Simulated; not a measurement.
# ONH3, r2SCAN: a self-consistent calculation at fixed positions

Program: an electronic-structure code (development build), plane waves with its own PAW datasets. The system is an isolated atom, molecule or cluster in a periodic box.

## Input

Lengths are in Å, energies in eV and positions fractional. Keys for the starting density, mixing and convergence are left out.

```yaml
crystal:
  lattice:
    - [9.94023, 0.0, 0.0]
    - [0.0, 9.208214, 0.0]
    - [0.0, 0.0, 8.208166]
  atoms:
    - { symbol: O, position: [0.443691089, 0.494620973, 0.541053615] }
    - { symbol: "N", position: [0.570128045, 0.512714768, 0.458946385] }
    - { symbol: H, position: [0.378975971, 0.555787334, 0.466884305] }
    - { symbol: H, position: [0.618050819, 0.409103039, 0.508216538] }
    - { symbol: H, position: [0.621024029, 0.590896961, 0.511929808] }
kpoints:
  mp_grid: { grid: [1, 1, 1], shift: [0.0, 0.0, 0.0] }
magnetization:
  spin_polarized: false
scf:
  occupations: { method: cold, width: 0.1568 }
  lower_state_search: "off"
hamiltonian:
  pseudopotentials: { kind: paw }
  xc: r2scan
basis:
  ecutwfc: 500
```

## Result

- Free energy: -998.9775 eV per cell, -199.7955 eV per atom (its zero depends on the PAW datasets)
- Energy extrapolated to zero smearing: -998.9775 eV per cell
- Valence electrons: 14
- k-points at the start of the run: 1
- Spin: not polarised

Electrons near each atom are the smooth valence density's integral over a sphere (radii in Å: O 0.95, N 1.02, H 0.66). The spheres may overlap, only waves up to 11 Å⁻¹ are summed, and the values aren't ionic charges.

| Atom | Electrons |
|---|---|
| O 1 | 5.85 |
| N 2 | 5.37 |
| H 3 | 0.87 |
| H 4 | 0.78 |
| H 5 | 1.05 |

Long-wave Fourier components of the smooth valence density, as its integral over the cell times exp(-iG·r), in electrons:

| h k l | d, Å | Re | Im |
|---|---|---|---|
| 1 0 0 | 9.940 | -12.0 | 0.63 |
| 0 1 0 | 9.208 | -13.1 | 0.41 |
| 0 0 1 | 8.208 | -12.8 | 0.17 |
| 1 1 0 | 6.755 | 11.2 | -0.78 |
| 1 -1 0 | 6.755 | 11.4 | -0.14 |
| 1 0 1 | 6.329 | 11.9 | -0.77 |
| 1 0 -1 | 6.329 | 9.98 | -0.34 |
| 0 1 1 | 6.127 | 12.1 | -0.55 |
| 0 1 -1 | 6.127 | 11.8 | -0.19 |
| 1 1 1 | 5.216 | -11.2 | 0.90 |
| 1 1 -1 | 5.216 | -9.12 | 0.47 |
| 1 -1 1 | 5.216 | -11.2 | 0.33 |
| 1 -1 -1 | 5.216 | -9.60 | -0.10 |
| 2 0 0 | 4.970 | 7.16 | -0.62 |

This state isn't known to be the ground state.
